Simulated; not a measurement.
# Sn2P2Pt4, PBE0: a self-consistent calculation at fixed positions

Program: an electronic-structure code (development build), plane waves with its own PAW datasets. The cell is a known structure type with other elements put in, at an estimated volume. It was generated, and needn't be a real material.

## Input

Lengths are in Å, energies in eV and positions fractional. Keys for the starting density, mixing and convergence are left out.

```yaml
crystal:
  lattice:
    - [2.206041, 3.820973, 0.0]
    - [-2.206041, 3.820973, 0.0]
    - [0.0, 0.0, 8.768254]
  atoms:
    - { symbol: Sn, position: [0.0, 0.0, 0.0] }
    - { symbol: Sn, position: [0.0, 0.0, 0.5] }
    - { symbol: P, position: [0.3333, 0.3334, 0.25] }
    - { symbol: P, position: [0.6666, 0.6667, 0.75] }
    - { symbol: Pt, position: [0.3333, 0.3334, 0.59] }
    - { symbol: Pt, position: [0.6666, 0.6667, 0.09] }
    - { symbol: Pt, position: [0.3333, 0.3334, 0.91] }
    - { symbol: Pt, position: [0.6667, 0.6667, 0.41] }
kpoints:
  mp_grid: { grid: [3, 3, 1], shift: [0, 0, 0] }
magnetization:
  spin_polarized: false
scf:
  occupations: { method: fermi_dirac, width: 0.1269 }
hamiltonian:
  pseudopotentials: { kind: paw }
  xc: pbe0
basis:
  ecutwfc: 420
```

## Result

The hybrid ran on the mesh above. Its free energy and density were then corrected to a 5×5×2 mesh, by adding the change that a PBE run showed between the two meshes.

- Free energy: -63657.2527 eV per cell, -7957.1566 eV per atom (its zero depends on the PAW datasets)
- Valence electrons: 110
- k-points at the start of the run: 5
- Spin: not polarised

Electrons near each atom are the smooth valence density's integral over a sphere (radii in Å: Sn 1.40, P 1.39, Pt 1.40). The spheres may overlap, only waves up to 11 Å⁻¹ are summed, and the values aren't ionic charges.

| Atom | Electrons |
|---|---|
| Sn 1 | 12.40 |
| Sn 2 | 12.40 |
| P 3 | 4.05 |
| P 4 | 4.05 |
| Pt 5 | 17.05 |
| Pt 6 | 17.05 |
| Pt 7 | 17.05 |
| Pt 8 | 17.05 |

Long-wave Fourier components of the smooth valence density, as its integral over the cell times exp(-iG·r), in electrons:

| h k l | d, Å | Re | Im |
|---|---|---|---|
| 0 0 2 | 4.384 | 38.8 | 0.00 |
| 0 1 0 | 3.821 | -9.38 | 0.01 |
| 1 0 0 | 3.821 | -9.38 | 0.00 |
| 1 1 0 | 3.821 | -9.38 | 0.00 |
| 0 1 1 | 3.503 | 19.0 | -0.01 |
| 0 1 -1 | 3.503 | -19.0 | 0.01 |
| 1 0 1 | 3.503 | 19.0 | 0.00 |
| 1 0 -1 | 3.503 | -19.0 | -0.01 |
| 1 1 1 | 3.503 | -19.0 | 0.00 |
| 1 1 -1 | 3.503 | 19.0 | -0.01 |
| 0 1 2 | 2.881 | 8.23 | 0.00 |
| 0 1 -2 | 2.881 | 8.23 | 0.00 |
| 1 0 2 | 2.881 | 8.23 | 0.00 |
| 1 0 -2 | 2.881 | 8.23 | -0.01 |

This state isn't known to be the ground state.
